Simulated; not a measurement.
# SiCo2Zn, PBE0: a self-consistent calculation at fixed positions

Program: an electronic-structure code (development build), plane waves with its own PAW datasets. The cell is a known structure type with other elements put in, then strained and with its atoms displaced. It was generated, and needn't be a real material.

## Input

Lengths are in Å, energies in eV and positions fractional. Keys for the starting density, mixing and convergence are left out.

```yaml
crystal:
  lattice:
    - [0.003911, 2.841571, 2.83055]
    - [2.840515, 0.019409, 2.815052]
    - [2.863768, 2.849325, -0.003844]
  atoms:
    - { symbol: Si, position: [0.467955, 0.469187, 0.527141] }
    - { symbol: Co, position: [0.242301, 0.24764, 0.237449] }
    - { symbol: Co, position: [0.720045, 0.731475, 0.777403] }
    - { symbol: Zn, position: [0.029193, 0.972091, 0.995859] }
kpoints:
  mp_grid: { grid: [3, 4, 3], shift: [0, 0, 0] }
magnetization:
  spin_polarized: false
scf:
  occupations: { method: fermi_dirac, width: 0.0177 }
hamiltonian:
  pseudopotentials: { kind: paw }
  xc: pbe0
basis:
  ecutwfc: 420
```

## Result

The hybrid ran on the mesh above. Its free energy and density were then corrected to a 6×6×6 mesh, by adding the change that a PBE run showed between the two meshes.

- Free energy: -14204.0224 eV per cell, -3551.0056 eV per atom (its zero depends on the PAW datasets)
- Valence electrons: 50
- k-points at the start of the run: 19
- Spin: not polarised

Electrons near each atom are the smooth valence density's integral over a sphere (radii in Å: Si 1.40, Co 1.39, Zn 1.40). The spheres may overlap, only waves up to 11 Å⁻¹ are summed, and the values aren't ionic charges.

| Atom | Electrons |
|---|---|
| Si 1 | 3.69 |
| Co 2 | 17.05 |
| Co 3 | 17.05 |
| Zn 4 | 11.83 |

Long-wave Fourier components of the smooth valence density, as its integral over the cell times exp(-iG·r), in electrons:

| h k l | d, Å | Re | Im |
|---|---|---|---|
| 0 0 1 | 3.289 | 10.9 | 0.31 |
| 1 1 1 | 3.283 | 7.46 | -0.16 |
| 1 0 0 | 3.277 | 5.57 | -2.11 |
| 0 1 0 | 3.253 | 6.08 | 1.20 |
| 0 1 1 | 2.850 | -15.7 | 1.21 |
| 1 0 1 | 2.836 | -15.6 | -3.05 |
| 1 1 0 | 2.825 | -15.0 | -4.17 |
| 1 1 2 | 2.020 | 25.5 | 2.02 |
| 1 0 -1 | 2.013 | 24.9 | 1.76 |
| 2 1 1 | 2.005 | 24.8 | 3.78 |
| 1 -1 0 | 2.001 | 25.1 | -1.24 |
| 1 2 1 | 1.999 | 25.0 | 5.08 |
| 0 1 -1 | 1.997 | 25.0 | 3.05 |
| 0 1 2 | 1.724 | 2.35 | 1.34 |

This state isn't known to be the ground state.
